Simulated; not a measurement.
# Cs2Eu2, PBE: a self-consistent calculation at fixed positions

Program: an electronic-structure code (development build), plane waves with its own PAW datasets. The cell is a known structure type with other elements put in, at an estimated volume. It was generated, and needn't be a real material.

## Input

Lengths are in Å, energies in eV and positions fractional. Keys for the starting density, mixing and convergence are left out.

```yaml
crystal:
  lattice:
    - [3.49020871, 3.49020871, 6.98041742]
    - [-3.49020871, 3.49020871, 0.0]
    - [3.49020871, 3.49020871, 0.0]
  atoms:
    - { symbol: Cs, position: [0.0, 0.0, 0.0], spin: 0.0 }
    - { symbol: Cs, position: [0.5, 0.5, 0.0], spin: 0.0 }
    - { symbol: Eu, position: [0.0, 0.5, 0.5], spin: 7.0 }
    - { symbol: Eu, position: [0.5, 0.0, 0.5], spin: -7.0 }
kpoints:
  mp_grid: { grid: [3, 4, 5], shift: [0.0, 0.5, 0.5] }
magnetization:
  spin_polarized: true
scf:
  occupations: { method: gaussian, width: 0.1431 }
hamiltonian:
  pseudopotentials: { kind: paw }
  xc: pbe
basis:
  ecutwfc: 420
```

## Result

- Free energy: -28870.6102 eV per cell, -7217.6526 eV per atom (its zero depends on the PAW datasets)
- Energy extrapolated to zero smearing: -28870.5737 eV per cell
- Valence electrons: 52
- k-points at the start of the run: 16
- Spin: collinear
- Total spin moment of the cell: about 0.0 μB

Electrons near each atom are the smooth valence density's integral over a sphere (radii in Å: Cs 1.40, Eu 1.40). The spheres may overlap, only waves up to 11 Å⁻¹ are summed, and the values aren't ionic charges. The spin moments are the program's own, from other spheres that don't overlap.

| Atom | Electrons | Spin moment, μB |
|---|---|---|
| Cs 1 | 6.74 | 0.06 |
| Cs 2 | 6.74 | -0.06 |
| Eu 3 | 14.85 | 7.16 |
| Eu 4 | 14.85 | -7.16 |

Long-wave Fourier components of the smooth valence density, as its integral over the cell times exp(-iG·r), in electrons:

| h k l | d, Å | Re | Im |
|---|---|---|---|
| 2 0 1 | 4.030 | -14.6 | 0.00 |
| 0 0 1 | 4.030 | -14.7 | 0.00 |
| 1 1 0 | 4.030 | -14.7 | 0.00 |
| 1 -1 0 | 4.030 | -14.7 | 0.00 |
| 1 1 1 | 3.490 | 29.2 | 0.00 |
| 1 -1 1 | 3.490 | 29.2 | 0.00 |
| 2 0 0 | 3.490 | 29.2 | 0.00 |
| 0 2 0 | 2.468 | 19.8 | 0.00 |
| 1 1 -1 | 2.468 | 19.8 | 0.00 |
| 1 -1 -1 | 2.468 | 19.8 | 0.00 |
| 2 0 2 | 2.468 | 19.8 | 0.00 |
| 3 1 1 | 2.468 | 19.8 | 0.00 |
| 3 -1 1 | 2.468 | 19.8 | 0.00 |
| 2 0 -1 | 2.105 | -11.4 | 0.00 |

This state isn't known to be the ground state.
